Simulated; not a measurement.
# Cl2O5Sr3Co2, PBE +U: a self-consistent calculation at fixed positions

Program: an electronic-structure code (development build), plane waves with its own PAW datasets. The cell matches entry 4002301 of the Crystallography Open Database, at 1.032 times its volume per atom.

## Input

Lengths are in Å, energies in eV and positions fractional. Keys for the starting density, mixing and convergence are left out.

```yaml
crystal:
  lattice:
    - [-1.97755135, 1.97755135, 12.1303491]
    - [1.97755135, -1.97755135, 12.1303491]
    - [1.97755135, 1.97755135, -12.1303491]
  atoms:
    - { symbol: Cl, position: [0.29469, 0.29469, 0.0] }
    - { symbol: Cl, position: [0.70531, 0.70531, 0.0] }
    - { symbol: O, position: [0.5, 0.5, 0.0] }
    - { symbol: Sr, position: [0.0, 0.0, 0.0] }
    - { symbol: Sr, position: [0.15723, 0.15723, 0.0] }
    - { symbol: Sr, position: [0.84277, 0.84277, 0.0] }
    - { symbol: Co, position: [0.4219, 0.4219, 0.0], spin: 3.0 }
    - { symbol: Co, position: [0.5781, 0.5781, 0.0], spin: -3.0 }
    - { symbol: O, position: [0.0899, 0.5899, 0.5] }
    - { symbol: O, position: [0.5899, 0.0899, 0.5] }
    - { symbol: O, position: [0.9101, 0.4101, 0.5] }
    - { symbol: O, position: [0.4101, 0.9101, 0.5] }
kpoints:
  mp_grid: { grid: [5, 5, 6], shift: [0.0, 0.0, 0.5] }
magnetization:
  spin_polarized: true
scf:
  occupations: { method: methfessel_paxton, width: 0.0249 }
hamiltonian:
  pseudopotentials: { kind: paw }
  xc: pbe
  hubbard:
    projectors: all-electron-ortho-atomic
    sites: [{ species: Co, l: d, u_eff: 2.21 }]
basis:
  ecutwfc: 420
```

## Result

- Free energy: -25889.8564 eV per cell, -2157.4880 eV per atom (its zero depends on the PAW datasets)
- Energy extrapolated to zero smearing: -25889.8564 eV per cell
- Valence electrons: 108
- k-points at the start of the run: 45
- Spin: collinear
- Total spin moment of the cell: about 0.0 μB

Electrons near each atom are the smooth valence density's integral over a sphere (radii in Å: Cl 1.28, O 0.95, Sr 1.40, Co 1.39). The spheres may overlap, only waves up to 11 Å⁻¹ are summed, and the values aren't ionic charges. The spin moments are the program's own, from other spheres that don't overlap.

| Atom | Electrons | Spin moment, μB |
|---|---|---|
| Cl 1 | 6.26 | 0.01 |
| Cl 2 | 6.26 | -0.01 |
| O 3 | 5.67 | -0.01 |
| Sr 4 | 7.97 | 0.00 |
| Sr 5 | 8.06 | 0.00 |
| Sr 6 | 8.06 | 0.00 |
| Co 7 | 16.91 | 2.41 |
| Co 8 | 16.91 | -2.43 |
| O 9 | 5.64 | -0.14 |
| O 10 | 5.64 | -0.14 |
| O 11 | 5.64 | 0.14 |
| O 12 | 5.64 | 0.14 |

Long-wave Fourier components of the smooth valence density, as its integral over the cell times exp(-iG·r), in electrons:

| h k l | d, Å | Re | Im |
|---|---|---|---|
| 1 1 -1 | 12.130 | 25.1 | 0.00 |
| 2 2 -2 | 6.065 | -18.4 | 0.00 |
| 3 3 -3 | 4.043 | -23.5 | 0.00 |
| 1 0 -1 | 3.904 | -19.4 | 0.00 |
| 0 1 0 | 3.904 | -19.4 | 0.00 |
| 0 1 -1 | 3.904 | -19.4 | 0.00 |
| 1 0 0 | 3.904 | -19.4 | 0.00 |
| 2 1 -2 | 3.553 | -6.52 | 0.00 |
| 1 2 -2 | 3.553 | -6.52 | 0.00 |
| 1 2 -1 | 3.553 | -6.52 | 0.00 |
| 2 1 -1 | 3.553 | -6.52 | 0.00 |
| 3 2 -3 | 3.066 | 14.3 | 0.00 |
| 3 2 -2 | 3.066 | 14.3 | 0.00 |
| 2 3 -3 | 3.066 | 14.3 | 0.00 |

This state isn't known to be the ground state.
